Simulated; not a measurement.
# Pr4Co4Al2C2, a composed functional: a self-consistent calculation at fixed positions

Program: an electronic-structure code (development build), plane waves with its own PAW datasets. The cell is strained, with displaced atoms. It was generated, and needn't be a real material.

## Input

Lengths are in Å, energies in eV and positions fractional. Keys for the starting density, mixing and convergence are left out.

```yaml
crystal:
  lattice:
    - [1.9951, 2.98638, 4.348998]
    - [4.055357, -5.999771, -0.011743]
    - [2.003446, 2.975032, -4.345048]
  atoms:
    - { symbol: Pr, position: [0.446972, 0.265008, 0.084924] }
    - { symbol: Pr, position: [0.953958, 0.773822, 0.577228] }
    - { symbol: Pr, position: [0.053502, 0.25001, 0.43749] }
    - { symbol: Pr, position: [0.572266, 0.757073, 0.94238] }
    - { symbol: Co, position: [0.660228, 0.361823, 0.631867] }
    - { symbol: Co, position: [0.143246, 0.850789, 0.142789] }
    - { symbol: Co, position: [0.846296, 0.147066, 0.846017] }
    - { symbol: Co, position: [0.353714, 0.623306, 0.345564] }
    - { symbol: Al, position: [0.507939, 0.011045, 0.516712] }
    - { symbol: Al, position: [0.009667, 0.508514, 0.001112] }
    - { symbol: C, position: [0.992715, 0.990633, 0.981771] }
    - { symbol: C, position: [0.507778, 0.508481, 0.505587] }
kpoints:
  mp_grid: { grid: [4, 3, 4], shift: [0.0, 0.0, 0.0] }
magnetization:
  spin_polarized: false
scf:
  occupations: { method: methfessel_paxton, width: 0.0578 }
hamiltonian:
  pseudopotentials: { kind: paw }
  xc: { exchange: r2scan, correlation: pbe }
basis:
  ecutwfc: 500
```

## Result

- Free energy: -49895.5230 eV per cell, -4157.9603 eV per atom (its zero depends on the PAW datasets)
- Energy extrapolated to zero smearing: -49895.5243 eV per cell
- Valence electrons: 134
- k-points at the start of the run: 26
- Spin: not polarised

Electrons near each atom are the smooth valence density's integral over a sphere (radii in Å: Pr 1.40, Co 1.39, Al 1.40, C 1.06). The spheres may overlap, only waves up to 11 Å⁻¹ are summed, and the values aren't ionic charges.

| Atom | Electrons |
|---|---|
| Pr 1 | 10.47 |
| Pr 2 | 10.50 |
| Pr 3 | 10.46 |
| Pr 4 | 10.48 |
| Co 5 | 17.46 |
| Co 6 | 17.32 |
| Co 7 | 17.38 |
| Co 8 | 17.57 |
| Al 9 | 2.45 |
| Al 10 | 2.49 |
| C 11 | 4.11 |
| C 12 | 4.35 |

Long-wave Fourier components of the smooth valence density, as its integral over the cell times exp(-iG·r), in electrons:

| h k l | d, Å | Re | Im |
|---|---|---|---|
| 0 1 0 | 6.710 | -1.58 | -0.60 |
| 0 0 1 | 5.283 | -0.90 | -0.68 |
| 1 0 0 | 5.282 | 1.35 | 2.33 |
| 1 -1 0 | 4.933 | 2.44 | 0.71 |
| 0 1 -1 | 4.921 | 4.00 | 0.06 |
| 1 0 -1 | 4.347 | 44.5 | -4.29 |
| 0 1 1 | 3.657 | 45.2 | 6.87 |
| 1 -1 -1 | 3.653 | -0.43 | 2.35 |
| 1 1 0 | 3.651 | 50.2 | 2.48 |
| 1 1 -1 | 3.643 | -4.98 | 1.73 |
| 1 -1 1 | 3.560 | -0.84 | -1.72 |
| 0 2 0 | 3.355 | -28.1 | 3.24 |
| 1 0 1 | 3.326 | -33.9 | 2.06 |
| 1 -2 0 | 3.319 | -2.17 | -4.63 |

This state isn't known to be the ground state.
